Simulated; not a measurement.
# Al8Ti4, PBE: a self-consistent calculation at fixed positions

Program: an electronic-structure code (development build), plane waves with its own PAW datasets. The cell is strained, with displaced atoms. It was generated, and needn't be a real material.

## Input

Lengths are in Å, energies in eV and positions fractional. Keys for the starting density, mixing and convergence are left out.

```yaml
crystal:
  lattice:
    - [0.068338, 3.946239, 3.942115]
    - [6.070951, -1.851582, -0.016849]
    - [0.107859, 3.998343, -3.993283]
  atoms:
    - { symbol: Al, position: [0.003144, 0.006281, 0.023966] }
    - { symbol: Al, position: [0.497851, 0.008369, 0.504067] }
    - { symbol: Al, position: [0.321874, 0.353321, 0.844858] }
    - { symbol: Al, position: [0.824673, 0.356503, 0.342446] }
    - { symbol: Al, position: [0.155627, 0.649779, 0.659758] }
    - { symbol: Al, position: [0.656722, 0.651018, 0.155803] }
    - { symbol: Ti, position: [0.17537, 0.704034, 0.170008] }
    - { symbol: Ti, position: [0.668496, 0.695497, 0.672328] }
    - { symbol: Ti, position: [0.336591, 0.310951, 0.323696] }
    - { symbol: Ti, position: [0.828272, 0.309846, 0.820403] }
    - { symbol: Al, position: [0.993772, 0.99534, 0.507877] }
    - { symbol: Al, position: [0.499086, 0.000701, 0.007179] }
kpoints:
  mp_grid: { grid: [4, 3, 3], shift: [0.0, 0.0, 0.0] }
magnetization:
  spin_polarized: false
scf:
  occupations: { method: fermi_dirac, width: 0.0614 }
  lower_state_search: "off"
hamiltonian:
  pseudopotentials: { kind: paw }
  xc: pbe
basis:
  ecutwfc: 420
```

## Result

- Free energy: -14303.4693 eV per cell, -1191.9558 eV per atom (its zero depends on the PAW datasets)
- Energy extrapolated to zero smearing: -14303.4407 eV per cell
- Valence electrons: 72
- k-points at the start of the run: 19
- Spin: not polarised

Electrons near each atom are the smooth valence density's integral over a sphere (radii in Å: Al 1.40, Ti 1.40). The spheres may overlap, only waves up to 11 Å⁻¹ are summed, and the values aren't ionic charges.

| Atom | Electrons |
|---|---|
| Al 1 | 2.31 |
| Al 2 | 2.31 |
| Al 3 | 2.27 |
| Al 4 | 2.27 |
| Al 5 | 2.27 |
| Al 6 | 2.28 |
| Ti 7 | 10.99 |
| Ti 8 | 10.96 |
| Ti 9 | 10.98 |
| Ti 10 | 10.96 |
| Al 11 | 2.31 |
| Al 12 | 2.32 |

Long-wave Fourier components of the smooth valence density, as its integral over the cell times exp(-iG·r), in electrons:

| h k l | d, Å | Re | Im |
|---|---|---|---|
| 0 1 0 | 6.110 | -11.0 | 0.40 |
| 0 0 1 | 5.549 | -0.01 | -0.06 |
| 1 0 0 | 5.466 | -0.82 | 0.04 |
| 0 1 -1 | 4.561 | 0.09 | 0.94 |
| 1 -1 0 | 4.551 | -0.04 | -0.61 |
| 1 0 -1 | 3.967 | 30.6 | -1.60 |
| 1 0 1 | 3.825 | -17.4 | -0.19 |
| 0 1 1 | 3.768 | 0.40 | -0.22 |
| 1 -1 1 | 3.727 | -18.3 | -0.67 |
| 1 1 0 | 3.721 | 0.95 | -0.21 |
| 1 -1 -1 | 3.342 | -7.82 | 0.34 |
| 1 1 -1 | 3.313 | -9.88 | 0.79 |
| 0 2 0 | 3.055 | -21.0 | 1.42 |
| 1 -2 0 | 2.928 | -0.18 | 0.09 |

This state isn't known to be the ground state.
